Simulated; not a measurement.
# Cd2P2S6, r2SCAN: a self-consistent calculation at fixed positions

Program: an electronic-structure code (development build), plane waves with its own PAW datasets. The cell matches entry 2101404 of the Crystallography Open Database, at 1.047 times its volume per atom.

## Input

Lengths are in Å, energies in eV and positions fractional. Keys for the starting density, mixing and convergence are left out.

```yaml
crystal:
  lattice:
    - [3.159741, 5.472829, 0.0]
    - [-3.159741, 5.472829, 0.0]
    - [-3.159741, 1.824273, 6.596334]
  atoms:
    - { symbol: Cd, position: [0.3291, 0.3418, 0.9873] }
    - { symbol: Cd, position: [0.67128, 0.65744, 0.01394] }
    - { symbol: P, position: [0.0567, 0.8866, 0.17] }
    - { symbol: P, position: [0.9424, 0.1152, 0.8271] }
    - { symbol: S, position: [0.7651, 0.1362, 0.2603] }
    - { symbol: S, position: [0.0987, 0.5048, 0.2603] }
    - { symbol: S, position: [0.3965, 0.8384, 0.2603] }
    - { symbol: S, position: [0.2303, 0.8648, 0.7413] }
    - { symbol: S, position: [0.9049, 0.489, 0.7413] }
    - { symbol: S, position: [0.6061, 0.1636, 0.7413] }
kpoints:
  mp_grid: { grid: [4, 4, 3], shift: [0.0, 0.5, 0.5] }
magnetization:
  spin_polarized: false
scf:
  occupations: { method: gaussian, width: 0.0714 }
  lower_state_search: "off"
hamiltonian:
  pseudopotentials: { kind: paw }
  xc: r2scan
basis:
  ecutwfc: 500
```

## Result

- Free energy: -23494.8702 eV per cell, -2349.4870 eV per atom (its zero depends on the PAW datasets)
- Energy extrapolated to zero smearing: -23494.8702 eV per cell
- Valence electrons: 86
- k-points at the start of the run: 24
- Spin: not polarised

Electrons near each atom are the smooth valence density's integral over a sphere (radii in Å: Cd 1.40, P 1.39, S 1.32). The spheres may overlap, only waves up to 11 Å⁻¹ are summed, and the values aren't ionic charges.

| Atom | Electrons |
|---|---|
| Cd 1 | 18.57 |
| Cd 2 | 18.56 |
| P 3 | 5.24 |
| P 4 | 5.37 |
| S 5 | 5.37 |
| S 6 | 5.37 |
| S 7 | 5.37 |
| S 8 | 5.40 |
| S 9 | 5.40 |
| S 10 | 5.40 |

Long-wave Fourier components of the smooth valence density, as the integral over the cell of the density times exp(-iG·r), in electrons:

| h k l | d, Å | Re | Im |
|---|---|---|---|
| 0 0 1 | 6.596 | 37.9 | -0.10 |
| 0 1 1 | 5.275 | -8.67 | 0.04 |
| 1 0 0 | 5.275 | -8.68 | 0.03 |
| 1 1 0 | 5.275 | -8.68 | -0.03 |
| 0 1 0 | 4.789 | -11.9 | -0.29 |
| 1 0 -1 | 4.789 | -12.0 | -0.30 |
| 1 1 1 | 4.789 | -12.0 | 0.30 |
| 1 1 -1 | 3.670 | -12.7 | -0.26 |
| 0 1 2 | 3.670 | -12.7 | 0.26 |
| 1 0 1 | 3.670 | -12.7 | 0.26 |
| 0 0 2 | 3.298 | 8.21 | -0.08 |
| 0 1 -1 | 3.207 | -18.9 | -0.10 |
| 1 0 -2 | 3.207 | -18.9 | -0.10 |
| 1 1 2 | 3.207 | -18.9 | 0.10 |

This state isn't known to be the ground state.
